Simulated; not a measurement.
# Ir4Ce2, r2SCAN: a self-consistent calculation at fixed positions

Program: an electronic-structure code (development build), plane waves with its own PAW datasets. The cell is a known structure type with other elements put in, then strained and with its atoms displaced. It was generated, and needn't be a real material.

## Input

Lengths are in Å, energies in eV and positions fractional. Keys for the starting density, mixing and convergence are left out.

```yaml
crystal:
  lattice:
    - [-0.104675, 3.980688, 4.093484]
    - [3.871542, 0.006638, 3.982171]
    - [3.797735, 3.795566, 0.080446]
  atoms:
    - { symbol: Ir, position: [0.670056, 0.610367, 0.619231] }
    - { symbol: Ir, position: [0.066363, 0.628841, 0.616311] }
    - { symbol: Ir, position: [0.638182, 0.596847, 0.136478] }
    - { symbol: Ir, position: [0.623837, 0.168954, 0.594524] }
    - { symbol: Ce, position: [0.011321, 0.994142, 0.983036] }
    - { symbol: Ce, position: [0.272189, 0.260831, 0.233838] }
kpoints:
  mp_grid: { grid: [4, 4, 4], shift: [0.0, 0.5, 0.0] }
magnetization:
  spin_polarized: false
scf:
  occupations: { method: fermi_dirac, width: 0.0365 }
  lower_state_search: standard
hamiltonian:
  pseudopotentials: { kind: paw }
  xc: r2scan
basis:
  ecutwfc: 500
```

## Result

- Free energy: -60977.0232 eV per cell, -10162.8372 eV per atom (its zero depends on the PAW datasets)
- Energy extrapolated to zero smearing: -60976.9955 eV per cell
- Valence electrons: 92
- k-points at the start of the run: 32
- Spin: not polarised

Electrons near each atom are the smooth valence density's integral over a sphere (radii in Å: Ir 1.40, Ce 1.40). The spheres may overlap, only waves up to 11 Å⁻¹ are summed, and the values aren't ionic charges.

| Atom | Electrons |
|---|---|
| Ir 1 | 16.21 |
| Ir 2 | 16.17 |
| Ir 3 | 16.10 |
| Ir 4 | 16.06 |
| Ce 5 | 9.35 |
| Ce 6 | 9.34 |

Long-wave Fourier components of the smooth valence density, as the integral over the cell of the density times exp(-iG·r), in electrons:

| h k l | d, Å | Re | Im |
|---|---|---|---|
| 1 0 0 | 4.683 | -5.86 | 17.9 |
| 1 1 1 | 4.517 | -5.24 | -14.7 |
| 0 1 0 | 4.512 | -16.8 | 6.87 |
| 0 0 1 | 4.396 | -13.6 | 8.59 |
| 1 1 0 | 3.994 | -1.94 | 0.27 |
| 0 1 1 | 3.884 | 1.66 | 0.74 |
| 1 0 1 | 3.878 | -3.72 | -0.13 |
| 2 1 1 | 2.852 | 11.5 | -4.83 |
| 1 -1 0 | 2.809 | 7.93 | -12.7 |
| 1 0 -1 | 2.793 | 7.38 | -8.98 |
| 1 2 1 | 2.776 | 7.31 | 8.70 |
| 0 1 -1 | 2.717 | 8.36 | 0.75 |
| 1 1 2 | 2.684 | 6.15 | 7.00 |
| 2 1 0 | 2.444 | 10.6 | 14.4 |

This state isn't known to be the ground state. Spin polarisation was switched off, and a magnetic state may lie much lower.
